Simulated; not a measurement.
# Mo2Mn4O8, PBE +U: a self-consistent calculation at fixed positions

Program: an electronic-structure code (development build), plane waves with its own PAW datasets. The cell is a known structure type with other elements put in, then strained and with its atoms displaced. It was generated, and needn't be a real material.

## Input

Lengths are in Å, energies in eV and positions fractional. Keys for the starting density, mixing and convergence are left out.

```yaml
crystal:
  lattice:
    - [0.000219, 5.925303, 0.002715]
    - [5.926659, 0.000219, -0.003115]
    - [2.965952, 2.96057, -4.78079]
  atoms:
    - { symbol: Mo, position: [0.970444, 0.98647, 0.013129], spin: 2.0 }
    - { symbol: Mo, position: [0.787252, 0.287343, 0.462866], spin: 2.0 }
    - { symbol: Mn, position: [0.860527, 0.583951, 0.785093], spin: 4.5 }
    - { symbol: Mn, position: [0.403262, 0.650089, 0.2385], spin: -4.5 }
    - { symbol: Mn, position: [0.370848, 0.63231, 0.727805], spin: -4.5 }
    - { symbol: Mn, position: [0.397899, 0.127461, 0.238933], spin: -4.5 }
    - { symbol: O, position: [0.610603, 0.396793, 0.243129] }
    - { symbol: O, position: [0.180113, 0.445591, 0.684336] }
    - { symbol: O, position: [0.155982, 0.396329, 0.21541] }
    - { symbol: O, position: [0.11458, 0.82843, 0.77967] }
    - { symbol: O, position: [0.104731, 0.848915, 0.288297] }
    - { symbol: O, position: [0.623513, 0.359296, 0.780125] }
    - { symbol: O, position: [0.598153, 0.858723, 0.23663] }
    - { symbol: O, position: [0.651959, 0.850785, 0.749667] }
kpoints:
  mp_grid: { grid: [4, 4, 4], shift: [0.0, 0.0, 0.0] }
magnetization:
  spin_polarized: true
scf:
  occupations: { method: fermi_dirac, width: 0.0189 }
hamiltonian:
  pseudopotentials: { kind: paw }
  xc: pbe
  hubbard:
    projectors: all-electron-ortho-atomic
    sites:
      - { species: Mn, l: d, u_eff: 6.71 }
      - { species: Mo, l: d, u_eff: 1.66 }
      - { species: O, l: p, u_eff: 2.67 }
basis:
  ecutwfc: 420
```

## Result

- Free energy: -30025.0431 eV per cell, -2144.6459 eV per atom (its zero depends on the PAW datasets)
- Energy extrapolated to zero smearing: -30025.0431 eV per cell
- Valence electrons: 136
- k-points at the start of the run: 36
- Spin: collinear
- Total spin moment of the cell: about -6.0 μB

Electrons near each atom are the smooth valence density's integral over a sphere (radii in Å: Mo 1.40, Mn 1.40, O 0.95). The spheres may overlap, only waves up to 11 Å⁻¹ are summed, and the values aren't ionic charges. The spin moments are the program's own, from other spheres that don't overlap.

| Atom | Electrons | Spin moment, μB |
|---|---|---|
| Mo 1 | 12.67 | 0.82 |
| Mo 2 | 12.72 | 0.93 |
| Mn 3 | 14.67 | 3.96 |
| Mn 4 | 15.29 | -3.53 |
| Mn 5 | 14.88 | -3.70 |
| Mn 6 | 14.31 | -4.05 |
| O 7 | 5.83 | 0.02 |
| O 8 | 5.83 | 0.00 |
| O 9 | 5.78 | 0.02 |
| O 10 | 5.79 | 0.03 |
| O 11 | 5.69 | 0.03 |
| O 12 | 5.77 | 0.01 |
| O 13 | 6.01 | 0.03 |
| O 14 | 5.68 | -0.02 |

Long-wave Fourier components of the smooth valence density, as its integral over the cell times exp(-iG·r), in electrons:

| h k l | d, Å | Re | Im |
|---|---|---|---|
| 0 1 1 | 5.040 | -5.78 | -10.6 |
| 1 0 0 | 5.039 | -10.1 | -3.36 |
| 0 1 0 | 5.035 | -14.9 | 12.8 |
| 1 0 1 | 5.035 | -6.13 | 15.4 |
| 0 0 1 | 4.781 | 3.41 | -3.85 |
| 1 1 1 | 4.191 | -5.36 | 4.24 |
| 1 -1 0 | 4.190 | -3.72 | 1.20 |
| 1 -1 -1 | 3.153 | 14.9 | -2.83 |
| 1 1 2 | 3.151 | 16.0 | 3.59 |
| 1 1 0 | 3.151 | 16.1 | -0.07 |
| 1 -1 1 | 3.149 | 15.4 | -5.64 |
| 0 2 1 | 2.963 | 15.0 | 3.79 |
| 2 0 1 | 2.963 | 14.1 | -12.2 |
| 0 1 2 | 2.808 | 20.9 | -21.1 |

This state isn't known to be the ground state.
